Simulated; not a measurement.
# Mg4Si2Zr3, r2SCAN: a self-consistent calculation at fixed positions

Program: an electronic-structure code (development build), plane waves with its own PAW datasets. The cell is a known structure type with other elements put in, at an estimated volume. It was generated, and needn't be a real material.

## Input

Lengths are in Å, energies in eV and positions fractional. Keys for the starting density, mixing and convergence are left out.

```yaml
crystal:
  lattice:
    - [3.31266, 5.737692, 0.0]
    - [-3.31266, 5.737692, 0.0]
    - [0.0, 0.0, 4.138226]
  atoms:
    - { symbol: Mg, position: [0.0, 0.0, 0.5] }
    - { symbol: Mg, position: [0.249, 0.751, 0.0] }
    - { symbol: Mg, position: [0.751, 0.0, 0.0] }
    - { symbol: Mg, position: [0.0, 0.249, 0.0] }
    - { symbol: Si, position: [0.3333, 0.3334, 0.0] }
    - { symbol: Si, position: [0.6667, 0.6666, 0.0] }
    - { symbol: Zr, position: [0.58, 0.42, 0.5] }
    - { symbol: Zr, position: [0.42, 0.0, 0.5] }
    - { symbol: Zr, position: [0.0, 0.58, 0.5] }
kpoints:
  mp_grid: { grid: [3, 3, 4], shift: [0.0, 0.0, 0.0] }
magnetization:
  spin_polarized: false
scf:
  occupations: { method: cold, width: 0.0827 }
  lower_state_search: "off"
hamiltonian:
  pseudopotentials: { kind: paw }
  xc: r2scan
basis:
  ecutwfc: 500
```

## Result

- Free energy: -21569.9854 eV per cell, -2396.6650 eV per atom (its zero depends on the PAW datasets)
- Energy extrapolated to zero smearing: -21569.9819 eV per cell
- Valence electrons: 84
- k-points at the start of the run: 12
- Spin: not polarised

Electrons near each atom are the smooth valence density's integral over a sphere (radii in Å: Mg 1.40, Si 1.40, Zr 1.40). The spheres may overlap, only waves up to 11 Å⁻¹ are summed, and the values aren't ionic charges.

| Atom | Electrons |
|---|---|
| Mg 1 | 9.47 |
| Mg 2 | 9.41 |
| Mg 3 | 9.41 |
| Mg 4 | 9.41 |
| Si 5 | 3.59 |
| Si 6 | 3.59 |
| Zr 7 | 10.03 |
| Zr 8 | 10.03 |
| Zr 9 | 10.03 |

Long-wave Fourier components of the smooth valence density, as its integral over the cell times exp(-iG·r), in electrons:

| h k l | d, Å | Re | Im |
|---|---|---|---|
| 0 1 0 | 5.738 | 7.71 | 0.00 |
| 1 1 0 | 5.738 | 7.71 | 0.00 |
| 1 0 0 | 5.738 | 7.71 | 0.00 |
| 0 0 1 | 4.138 | -3.45 | 0.00 |
| 0 1 1 | 3.356 | 3.64 | 0.00 |
| 0 1 -1 | 3.356 | 3.64 | 0.00 |
| 1 0 1 | 3.356 | 3.65 | 0.00 |
| 1 0 -1 | 3.356 | 3.65 | 0.00 |
| 1 1 1 | 3.356 | 3.65 | 0.00 |
| 1 1 -1 | 3.356 | 3.65 | 0.00 |
| 1 2 0 | 3.313 | -5.07 | 2.96 |
| 1 -1 0 | 3.313 | -5.07 | 2.96 |
| 2 1 0 | 3.313 | -5.07 | -2.96 |
| 0 2 0 | 2.869 | 10.5 | 0.00 |

This state isn't known to be the ground state.
